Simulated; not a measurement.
# Pb2Ni3S2, a composed functional +U: a self-consistent calculation at fixed positions

Program: an electronic-structure code (development build), plane waves with its own PAW datasets. The cell is a slab in vacuum. It was generated, and needn't be a real material.

## Input

Lengths are in Å, energies in eV and positions fractional. Keys for the starting density, mixing and convergence are left out.

```yaml
crystal:
  lattice:
    - [5.504214, 0.0, 0.0]
    - [-0.091758, 5.584195, 0.0]
    - [0.0, 0.0, 15.484878]
  atoms:
    - { symbol: Pb, position: [0.895404, 0.898691, 0.053959], spin: 0.0 }
    - { symbol: Pb, position: [0.398604, 0.39836, 0.03918], spin: 0.0 }
    - { symbol: Ni, position: [0.66041, 0.118399, 0.175065], spin: 2.0 }
    - { symbol: Ni, position: [0.155424, 0.11485, 0.175119], spin: 2.0 }
    - { symbol: Ni, position: [0.911036, 0.400289, 0.046628], spin: 2.0 }
    - { symbol: S, position: [0.900188, 0.422031, 0.193727], spin: 0.0 }
    - { symbol: S, position: [0.41324, 0.783277, 0.152998], spin: 0.0 }
kpoints:
  mp_grid: { grid: [3, 3, 1], shift: [0.5, 0.0, 0.0] }
magnetization:
  spin_polarized: true
scf:
  occupations: { method: gaussian, width: 0.0275 }
hamiltonian:
  pseudopotentials: { kind: paw }
  xc: { exchange: { b88: 0.25, pbe: 0.75 }, correlation: pbe }
  hubbard:
    projectors: all-electron-ortho-atomic
    sites: [{ species: Ni, l: d, u_eff: 6.05 }]
basis:
  ecutwfc: 420
```

## Result

- Free energy: -43158.3151 eV per cell, -6165.4736 eV per atom (its zero depends on the PAW datasets)
- Energy extrapolated to zero smearing: -43158.3151 eV per cell
- Valence electrons: 94
- k-points at the start of the run: 5
- Spin: collinear
- Total spin moment of the cell: about 2.5 μB

Electrons near each atom are the smooth valence density's integral over a sphere (radii in Å: Pb 1.40, Ni 1.38, S 1.32). The spheres may overlap, only waves up to 11 Å⁻¹ are summed, and the values aren't ionic charges. The spin moments are the program's own, from other spheres that don't overlap.

| Atom | Electrons | Spin moment, μB |
|---|---|---|
| Pb 1 | 12.00 | -0.03 |
| Pb 2 | 11.96 | -0.06 |
| Ni 3 | 17.61 | 0.91 |
| Ni 4 | 17.46 | 0.90 |
| Ni 5 | 17.50 | 0.88 |
| S 6 | 5.42 | -0.04 |
| S 7 | 5.23 | -0.02 |

Long-wave Fourier components of the smooth valence density, as its integral over the cell times exp(-iG·r), in electrons:

| h k l | d, Å | Re | Im |
|---|---|---|---|
| 0 0 1 | 15.485 | 64.4 | -55.0 |
| 0 0 2 | 7.742 | 8.92 | -59.4 |
| 0 1 0 | 5.584 | 7.63 | -29.2 |
| 1 0 0 | 5.503 | 14.1 | 9.57 |
| 0 1 1 | 5.253 | -22.7 | -32.7 |
| 0 1 -1 | 5.253 | 17.0 | -2.05 |
| 1 0 1 | 5.186 | 16.1 | 2.62 |
| 1 0 -1 | 5.186 | 8.17 | 13.3 |
| 0 0 3 | 5.162 | -16.1 | -23.1 |
| 0 1 2 | 4.529 | -41.2 | -7.50 |
| 0 1 -2 | 4.529 | -3.99 | 15.7 |
| 1 0 2 | 4.486 | 14.0 | -2.53 |
| 1 0 -2 | 4.486 | 3.21 | 12.9 |
| 1 -1 0 | 3.952 | -2.60 | 3.59 |

This state isn't known to be the ground state.
